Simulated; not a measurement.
# In4Se4, a composed functional: a self-consistent calculation at fixed positions

Program: an electronic-structure code (development build), plane waves with its own PAW datasets. The cell is strained, with displaced atoms. It was generated, and needn't be a real material.

## Input

Lengths are in Å, energies in eV and positions fractional. Keys for the starting density, mixing and convergence are left out.

```yaml
crystal:
  lattice:
    - [1.98888, 3.46082, 0.0137]
    - [-2.019501, 3.478499, -0.000171]
    - [0.057985, 0.032651, 16.783006]
  atoms:
    - { symbol: In, position: [0.333899, 0.33929, 0.160432] }
    - { symbol: In, position: [0.629129, 0.635542, 0.65282] }
    - { symbol: In, position: [0.352232, 0.324909, 0.35562] }
    - { symbol: In, position: [0.651963, 0.676913, 0.838509] }
    - { symbol: Se, position: [0.352631, 0.290655, 0.598061] }
    - { symbol: Se, position: [0.671946, 0.668177, 0.096631] }
    - { symbol: Se, position: [0.303504, 0.34129, 0.892169] }
    - { symbol: Se, position: [0.622038, 0.651143, 0.402479] }
kpoints:
  mp_grid: { grid: [5, 5, 1], shift: [0.5, 0.5, 0.0] }
magnetization:
  spin_polarized: false
scf:
  occupations: { method: fermi_dirac }
  lower_state_search: "off"
hamiltonian:
  pseudopotentials: { kind: paw }
  xc: { exchange: { rpbe: 0.43, b88: 0.57 }, correlation: pbe }
basis:
  ecutwfc: 420
```

## Result

- Free energy: -44363.1739 eV per cell, -5545.3967 eV per atom (its zero depends on the PAW datasets)
- Energy extrapolated to zero smearing: -44363.1659 eV per cell
- Valence electrons: 116
- k-points at the start of the run: 13
- Spin: not polarised

Electrons near each atom are the smooth valence density's integral over a sphere (radii in Å: In 1.40, Se 1.40). The spheres may overlap, only waves up to 11 Å⁻¹ are summed, and the values aren't ionic charges.

| Atom | Electrons |
|---|---|
| In 1 | 11.54 |
| In 2 | 11.63 |
| In 3 | 11.71 |
| In 4 | 11.63 |
| Se 5 | 15.24 |
| Se 6 | 15.13 |
| Se 7 | 15.23 |
| Se 8 | 15.35 |

Long-wave Fourier components of the smooth valence density, as its integral over the cell times exp(-iG·r), in electrons:

| h k l | d, Å | Re | Im |
|---|---|---|---|
| 0 0 1 | 16.783 | -2.14 | 1.37 |
| 0 0 2 | 8.391 | 1.24 | 0.81 |
| 0 0 3 | 5.594 | -3.36 | -2.90 |
| 0 0 4 | 4.196 | -68.5 | -1.42 |
| 0 1 0 | 3.484 | -40.2 | -2.26 |
| 1 1 0 | 3.470 | -35.5 | -3.94 |
| 1 0 0 | 3.458 | -45.4 | -3.05 |
| 0 1 -1 | 3.414 | -1.33 | 2.73 |
| 0 1 1 | 3.409 | 0.29 | 3.93 |
| 1 1 1 | 3.400 | -3.26 | -0.68 |
| 1 1 -1 | 3.395 | -6.50 | 3.33 |
| 1 0 1 | 3.392 | 7.65 | 1.43 |
| 1 0 -1 | 3.381 | 5.78 | 1.04 |
| 0 0 5 | 3.357 | 6.59 | -4.25 |

This state isn't known to be the ground state.
